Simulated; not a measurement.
# Pb2Ti2O6, r2SCAN: a self-consistent calculation at fixed positions

Program: an electronic-structure code (development build), plane waves with its own PAW datasets. The cell matches entry 2107531 of the Crystallography Open Database, at 0.996 times its volume per atom.

## Input

Lengths are in Å, energies in eV and positions fractional. Keys for the starting density, mixing and convergence are left out.

```yaml
crystal:
  lattice:
    - [3.95911127, 3.95911127, 0.0]
    - [0.0, 3.95911127, 3.95911127]
    - [3.95911127, 0.0, 3.95911127]
  atoms:
    - { symbol: Pb, position: [0.0, 0.0, 0.0] }
    - { symbol: Pb, position: [0.5, 0.5, 0.5] }
    - { symbol: Ti, position: [0.25, 0.25, 0.25] }
    - { symbol: Ti, position: [0.75, 0.75, 0.75] }
    - { symbol: O, position: [0.0, 0.5, 0.0] }
    - { symbol: O, position: [0.5, 0.0, 0.5] }
    - { symbol: O, position: [0.0, 0.0, 0.5] }
    - { symbol: O, position: [0.5, 0.5, 0.0] }
    - { symbol: O, position: [0.0, 0.5, 0.5] }
    - { symbol: O, position: [0.5, 0.0, 0.0] }
kpoints:
  mp_grid: { grid: [4, 4, 4], shift: [0.0, 0.0, 0.0] }
magnetization:
  spin_polarized: false
scf:
  occupations: { method: fermi_dirac }
hamiltonian:
  pseudopotentials: { kind: paw }
  xc: r2scan
basis:
  ecutwfc: 500
```

## Result

- Free energy: -32271.4978 eV per cell, -3227.1498 eV per atom (its zero depends on the PAW datasets)
- Energy extrapolated to zero smearing: -32271.4978 eV per cell
- Valence electrons: 88
- k-points at the start of the run: 8
- Spin: not polarised

Electrons near each atom are the smooth valence density's integral over a sphere (radii in Å: Pb 1.40, Ti 1.40, O 0.95). The spheres may overlap, only waves up to 11 Å⁻¹ are summed, and the values aren't ionic charges.

| Atom | Electrons |
|---|---|
| Pb 1 | 11.76 |
| Pb 2 | 11.76 |
| Ti 3 | 11.76 |
| Ti 4 | 11.76 |
| O 5 | 5.72 |
| O 6 | 5.72 |
| O 7 | 5.72 |
| O 8 | 5.72 |
| O 9 | 5.72 |
| O 10 | 5.72 |

Long-wave Fourier components of the smooth valence density, as its integral over the cell times exp(-iG·r), in electrons:

| h k l | d, Å | Re | Im |
|---|---|---|---|
| 1 0 1 | 3.959 | -8.70 | 0.00 |
| 1 1 0 | 3.959 | -8.70 | 0.00 |
| 0 1 1 | 3.959 | -8.70 | 0.00 |
| 0 1 -1 | 2.800 | 18.7 | 0.00 |
| 1 2 1 | 2.800 | 18.7 | 0.00 |
| 1 -1 0 | 2.800 | 18.7 | 0.00 |
| 2 1 1 | 2.800 | 18.7 | 0.00 |
| 1 0 -1 | 2.800 | 18.7 | 0.00 |
| 1 1 2 | 2.800 | 18.7 | 0.00 |
| 0 2 0 | 2.286 | 21.2 | 0.00 |
| 2 0 0 | 2.286 | 21.2 | 0.00 |
| 2 2 2 | 2.286 | 21.2 | 0.00 |
| 0 0 2 | 2.286 | 21.2 | 0.00 |
| 2 0 2 | 1.980 | 35.9 | 0.00 |

This state isn't known to be the ground state.
